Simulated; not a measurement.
# Cl3Os, PBE with spin-orbit coupling: a self-consistent calculation at fixed positions

Program: an electronic-structure code (development build), plane waves with its own PAW datasets. The cell is a crystal's, with a point defect. It was generated, and needn't be a real material.

## Input

Lengths are in Å, energies in eV and positions fractional. Keys for the starting density, mixing and convergence are left out.

```yaml
crystal:
  lattice:
    - [4.190978, 4.332745, 0.04366]
    - [3.969875, -4.122184, 0.140996]
    - [-0.082908, 0.041619, -3.607858]
  atoms:
    - { symbol: Cl, position: [0.184204, 0.811535, 0.486204] }
    - { symbol: Cl, position: [0.804766, 0.189215, 0.505901] }
    - { symbol: Os, position: [0.996954, 0.007424, 0.99419] }
    - { symbol: Cl, position: [0.296516, 0.286282, 0.017893] }
kpoints:
  mp_grid: { grid: [3, 3, 5], shift: [0.0, 0.0, 0.5] }
magnetization:
  noncollinear: true
  spin_orbit: true
scf:
  occupations: { method: cold, width: 0.0113 }
hamiltonian:
  pseudopotentials: { kind: paw_fr }
  xc: pbe
basis:
  ecutwfc: 420
```

## Result

- Free energy: -14652.3197 eV per cell, -3663.0799 eV per atom (its zero depends on the PAW datasets)
- Energy extrapolated to zero smearing: -14652.3196 eV per cell
- Valence electrons: 37
- k-points at the start of the run: 23
- Spin: spinor wavefunctions, with every site's spin moment under 0.01 μB

Electrons near each atom are the smooth valence density's integral over a sphere (radii in Å: Cl 1.28, Os 1.40). The spheres may overlap, only waves up to 11 Å⁻¹ are summed, and the values aren't ionic charges.

| Atom | Electrons |
|---|---|
| Cl 1 | 6.23 |
| Cl 2 | 6.24 |
| Os 3 | 14.63 |
| Cl 4 | 6.16 |

Long-wave Fourier components of the smooth valence density, as the integral over the cell of the density times exp(-iG·r), in electrons:

| h k l | d, Å | Re | Im |
|---|---|---|---|
| 1 0 0 | 6.024 | 16.2 | -5.40 |
| 0 1 0 | 5.714 | 16.3 | -6.40 |
| 1 -1 0 | 4.222 | 9.44 | 0.19 |
| 1 1 0 | 4.073 | 16.7 | 2.37 |
| 0 0 1 | 3.604 | 6.08 | -0.32 |
| 0 1 -1 | 3.119 | 5.72 | -4.38 |
| 1 0 -1 | 3.116 | 6.40 | -3.83 |
| 1 0 1 | 3.070 | 4.76 | -3.04 |
| 2 0 0 | 3.012 | 1.26 | 1.85 |
| 0 1 1 | 2.983 | 5.64 | -3.46 |
| 0 2 0 | 2.857 | 1.17 | 0.54 |
| 1 -1 1 | 2.776 | 15.3 | 0.57 |
| 1 1 -1 | 2.764 | -0.59 | 0.50 |
| 1 -1 -1 | 2.708 | 15.4 | 0.44 |

A later search on this cell and these settings reached a state 26 meV per atom lower, so the state above isn't the ground state.
